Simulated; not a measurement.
# Si4Ca4O15SLi8, a composed functional: a self-consistent calculation at fixed positions

Program: an electronic-structure code (development build), plane waves with its own PAW datasets. The cell is a crystal's, with a point defect. It was generated, and needn't be a real material.

## Input

Lengths are in Å, energies in eV and positions fractional. Keys for the starting density, mixing and convergence are left out.

```yaml
crystal:
  lattice:
    - [-2.554546, 7.664889, 3.303808]
    - [7.78186, -2.547466, 3.3783]
    - [2.562634, 2.555554, -3.298894]
  atoms:
    - { symbol: Si, position: [0.991844, 0.989999, 0.987201] }
    - { symbol: Si, position: [0.002184, 0.510275, 0.500694] }
    - { symbol: Si, position: [0.509284, 0.00108, 0.503577] }
    - { symbol: Si, position: [0.502851, 0.490222, 0.999167] }
    - { symbol: Ca, position: [0.242239, 0.243909, 0.487978] }
    - { symbol: Ca, position: [0.249123, 0.756454, 0.999765] }
    - { symbol: Ca, position: [0.740409, 0.251629, 0.01723] }
    - { symbol: Ca, position: [0.745289, 0.743211, 0.50252] }
    - { symbol: O, position: [0.166492, 0.167706, 0.078686] }
    - { symbol: O, position: [0.167807, 0.668585, 0.561586] }
    - { symbol: O, position: [0.67724, 0.157321, 0.54688] }
    - { symbol: O, position: [0.671843, 0.659848, 0.041023] }
    - { symbol: O, position: [0.34547, 0.038908, 0.650747] }
    - { symbol: O, position: [0.324379, 0.518158, 0.135442] }
    - { symbol: O, position: [0.82784, 0.012942, 0.147895] }
    - { symbol: O, position: [0.837549, 0.520194, 0.655194] }
    - { symbol: O, position: [0.472254, 0.472416, 0.678748] }
    - { symbol: O, position: [0.474694, 0.974799, 0.177688] }
    - { symbol: O, position: [0.960149, 0.466088, 0.18835] }
    - { symbol: O, position: [0.976853, 0.97804, 0.69887] }
    - { symbol: S, position: [0.020519, 0.337893, 0.634871] }
    - { symbol: O, position: [0.031967, 0.83039, 0.137793] }
    - { symbol: O, position: [0.516957, 0.330392, 0.123543] }
    - { symbol: O, position: [0.525215, 0.833819, 0.653344] }
    - { symbol: Li, position: [0.374269, 0.121116, 0.991938] }
    - { symbol: Li, position: [0.38404, 0.630657, 0.507614] }
    - { symbol: Li, position: [0.871467, 0.115961, 0.525554] }
    - { symbol: Li, position: [0.886713, 0.632856, 0.012523] }
    - { symbol: Li, position: [0.141716, 0.374693, 0.986817] }
    - { symbol: Li, position: [0.113294, 0.866047, 0.48923] }
    - { symbol: Li, position: [0.628039, 0.392408, 0.514489] }
    - { symbol: Li, position: [0.605656, 0.862613, 0.99574] }
kpoints:
  mp_grid: { grid: [3, 3, 4], shift: [0.0, 0.5, 0.0] }
magnetization:
  spin_polarized: false
scf:
  occupations: { method: fermi_dirac }
  lower_state_search: "off"
hamiltonian:
  pseudopotentials: { kind: paw }
  xc: { exchange: r2scan, correlation: pbesol }
basis:
  ecutwfc: 500
```

## Result

- Free energy: -21012.7631 eV per cell, -656.6488 eV per atom (its zero depends on the PAW datasets)
- Energy extrapolated to zero smearing: -21012.7631 eV per cell
- Valence electrons: 176
- k-points at the start of the run: 19
- Spin: not polarised

Electrons near each atom are the smooth valence density's integral over a sphere (radii in Å: Si 1.40, Ca 1.40, O 0.95, S 1.32, Li 1.40). The spheres may overlap, only waves up to 11 Å⁻¹ are summed, and the values aren't ionic charges.

| Atom | Electrons |
|---|---|
| Si 1 | 7.15 |
| Si 2 | 7.37 |
| Si 3 | 6.65 |
| Si 4 | 6.92 |
| Ca 5 | 8.60 |
| Ca 6 | 8.45 |
| Ca 7 | 8.44 |
| Ca 8 | 8.39 |
| O 9 | 5.78 |
| O 10 | 5.87 |
| O 11 | 5.88 |
| O 12 | 5.83 |
| O 13 | 5.83 |
| O 14 | 5.80 |
| O 15 | 5.82 |
| O 16 | 5.90 |
| O 17 | 5.91 |
| O 18 | 5.87 |
| O 19 | 5.88 |
| O 20 | 6.05 |
| S 21 | 6.23 |
| O 22 | 5.86 |
| O 23 | 5.94 |
| O 24 | 5.88 |
| Li 25 | 3.75 |
| Li 26 | 3.39 |
| Li 27 | 3.95 |
| Li 28 | 3.71 |
| Li 29 | 3.92 |
| Li 30 | 3.42 |
| Li 31 | 3.36 |
| Li 32 | 3.63 |

Long-wave Fourier components of the smooth valence density, as its integral over the cell times exp(-iG·r), in electrons:

| h k l | d, Å | Re | Im |
|---|---|---|---|
| 0 1 0 | 8.222 | 0.21 | 0.30 |
| 1 0 0 | 8.103 | -0.72 | 0.41 |
| 1 -1 0 | 7.264 | 0.10 | -1.69 |
| 1 1 0 | 4.933 | -0.89 | 0.82 |
| 0 0 1 | 4.877 | 2.21 | -0.15 |
| 1 -2 0 | 4.375 | -0.11 | 2.79 |
| 0 1 1 | 4.342 | -2.79 | -0.15 |
| 1 0 1 | 4.323 | -1.65 | -3.07 |
| 2 -1 0 | 4.321 | 0.07 | -2.97 |
| 0 2 0 | 4.111 | -0.39 | -0.63 |
| 0 1 -1 | 4.060 | 2.60 | 0.20 |
| 2 0 0 | 4.051 | -3.15 | 0.28 |
| 1 -1 -1 | 4.050 | -0.34 | -2.95 |
| 1 -1 1 | 4.048 | 0.40 | -1.55 |

This state isn't known to be the ground state.
